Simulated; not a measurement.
# Ga8Mo2Rh2, PBE: a self-consistent calculation at fixed positions

Program: an electronic-structure code (development build), plane waves with its own PAW datasets. The cell is a known structure type with other elements put in, at an estimated volume. It was generated, and needn't be a real material.

## Input

Lengths are in Å, energies in eV and positions fractional. Keys for the starting density, mixing and convergence are left out.

```yaml
crystal:
  lattice:
    - [4.133852, 5.336819, 0.0]
    - [4.133852, -5.336819, 0.0]
    - [0.0, 0.0, -4.167559]
  atoms:
    - { symbol: Ga, position: [0.379, 0.379, 0.5] }
    - { symbol: Ga, position: [0.621, 0.621, 0.5] }
    - { symbol: Mo, position: [0.1708, 0.1708, 0.0] }
    - { symbol: Mo, position: [0.8292, 0.8292, 0.0] }
    - { symbol: Ga, position: [0.093, 0.907, 0.5] }
    - { symbol: Ga, position: [0.907, 0.093, 0.5] }
    - { symbol: Ga, position: [0.389, 0.079, 0.5] }
    - { symbol: Ga, position: [0.611, 0.921, 0.5] }
    - { symbol: Ga, position: [0.079, 0.389, 0.5] }
    - { symbol: Ga, position: [0.921, 0.611, 0.5] }
    - { symbol: Rh, position: [0.3021, 0.6979, 0.0] }
    - { symbol: Rh, position: [0.6979, 0.3021, 0.0] }
kpoints:
  mp_grid: { grid: [3, 3, 4], shift: [0.0, 0.0, 0.0] }
magnetization:
  spin_polarized: false
scf:
  occupations: { method: fermi_dirac }
  lower_state_search: "off"
hamiltonian:
  pseudopotentials: { kind: paw }
  xc: pbe
basis:
  ecutwfc: 420
```

## Result

- Free energy: -52963.7680 eV per cell, -4413.6473 eV per atom (its zero depends on the PAW datasets)
- Energy extrapolated to zero smearing: -52963.5991 eV per cell
- Valence electrons: 166
- k-points at the start of the run: 12
- Spin: not polarised

Electrons near each atom are the smooth valence density's integral over a sphere (radii in Å: Ga 1.40, Mo 1.40, Rh 1.40). The spheres may overlap, only waves up to 11 Å⁻¹ are summed, and the values aren't ionic charges.

| Atom | Electrons |
|---|---|
| Ga 1 | 13.32 |
| Ga 2 | 13.32 |
| Mo 3 | 12.76 |
| Mo 4 | 12.76 |
| Ga 5 | 13.48 |
| Ga 6 | 13.48 |
| Ga 7 | 13.23 |
| Ga 8 | 13.23 |
| Ga 9 | 13.23 |
| Ga 10 | 13.23 |
| Rh 11 | 15.90 |
| Rh 12 | 15.90 |

Long-wave Fourier components of the smooth valence density, as its integral over the cell times exp(-iG·r), in electrons:

| h k l | d, Å | Re | Im |
|---|---|---|---|
| 0 1 0 | 6.536 | 7.04 | 0.00 |
| 1 0 0 | 6.536 | 7.04 | 0.00 |
| 1 -1 0 | 5.337 | 14.6 | 0.00 |
| 0 0 1 | 4.168 | -37.8 | 0.00 |
| 1 1 0 | 4.134 | -3.72 | 0.00 |
| 0 1 1 | 3.514 | -3.57 | 0.00 |
| 0 1 -1 | 3.514 | -3.57 | 0.00 |
| 1 0 1 | 3.514 | -3.57 | 0.00 |
| 1 0 -1 | 3.514 | -3.57 | 0.00 |
| 1 -1 1 | 3.285 | -13.9 | 0.00 |
| 1 -1 -1 | 3.285 | -13.9 | 0.00 |
| 1 -2 0 | 3.268 | 6.20 | 0.00 |
| 2 -1 0 | 3.268 | 6.20 | 0.00 |
| 0 2 0 | 3.268 | -5.07 | 0.00 |

This state isn't known to be the ground state.
